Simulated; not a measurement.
# Si4Pt4Th2, a composed functional: a self-consistent calculation at fixed positions

Program: an electronic-structure code (development build), plane waves with its own PAW datasets. The cell is strained, with displaced atoms. It was generated, and needn't be a real material.

## Input

Lengths are in Å, energies in eV and positions fractional. Keys for the starting density, mixing and convergence are left out.

```yaml
crystal:
  lattice:
    - [-2.12515, 2.13395, 4.879636]
    - [4.27954, -0.002423, 0.013769]
    - [2.120304, 6.411712, -4.886032]
  atoms:
    - { symbol: Si, position: [0.067713, 0.368922, 0.317554] }
    - { symbol: Si, position: [0.56448, 0.378457, 0.811118] }
    - { symbol: Si, position: [0.431664, 0.624152, 0.192647] }
    - { symbol: Si, position: [0.945763, 0.631541, 0.688469] }
    - { symbol: Pt, position: [0.120745, 0.24059, 0.622427] }
    - { symbol: Pt, position: [0.61299, 0.220239, 0.123312] }
    - { symbol: Pt, position: [0.378564, 0.732056, 0.87402] }
    - { symbol: Pt, position: [0.869384, 0.73967, 0.371728] }
    - { symbol: Th, position: [0.002563, 0.998293, 0.994085] }
    - { symbol: Th, position: [0.508489, 0.009076, 0.496576] }
kpoints:
  mp_grid: { grid: [4, 5, 3], shift: [0.0, 0.0, 0.5] }
magnetization:
  spin_polarized: false
scf:
  occupations: { method: fermi_dirac, width: 0.1056 }
  lower_state_search: "off"
hamiltonian:
  pseudopotentials: { kind: paw }
  xc:
    exchange: { pbe: { weight: 1.0, kappa: 1.176, mu: 0.2244 } }
    correlation: { pbe: { weight: 1.0, beta: 0.0504 } }
basis:
  ecutwfc: 420
```

## Result

- Free energy: -79314.9182 eV per cell, -7931.4918 eV per atom (its zero depends on the PAW datasets)
- Energy extrapolated to zero smearing: -79314.8308 eV per cell
- Valence electrons: 112
- k-points at the start of the run: 31
- Spin: not polarised

Electrons near each atom are the smooth valence density's integral over a sphere (radii in Å: Si 1.40, Pt 1.40, Th 1.40). The spheres may overlap, only waves up to 11 Å⁻¹ are summed, and the values aren't ionic charges.

| Atom | Electrons |
|---|---|
| Si 1 | 3.81 |
| Si 2 | 3.80 |
| Si 3 | 3.86 |
| Si 4 | 3.84 |
| Pt 5 | 17.31 |
| Pt 6 | 17.25 |
| Pt 7 | 17.28 |
| Pt 8 | 17.27 |
| Th 9 | 8.52 |
| Th 10 | 8.53 |

Long-wave Fourier components of the smooth valence density, as its integral over the cell times exp(-iG·r), in electrons:

| h k l | d, Å | Re | Im |
|---|---|---|---|
| 0 0 1 | 7.835 | -0.10 | -0.06 |
| 1 0 0 | 5.178 | -1.04 | 0.10 |
| 1 0 -1 | 4.888 | -43.6 | -1.88 |
| 0 1 0 | 3.930 | 7.39 | -0.12 |
| 0 0 2 | 3.917 | 6.33 | 0.88 |
| 1 0 1 | 3.913 | 5.18 | 0.07 |
| 1 -1 -1 | 3.911 | 6.52 | -0.55 |
| 0 1 1 | 3.757 | 0.92 | -0.82 |
| 1 -1 0 | 3.752 | 0.44 | 1.57 |
| 1 0 -2 | 3.558 | 0.93 | -0.10 |
| 0 1 -1 | 3.310 | 0.54 | 1.99 |
| 1 -1 -2 | 3.291 | -0.01 | -1.62 |
| 1 -1 1 | 3.025 | -31.7 | 2.85 |
| 0 1 2 | 3.022 | -31.5 | -5.78 |

This state isn't known to be the ground state.
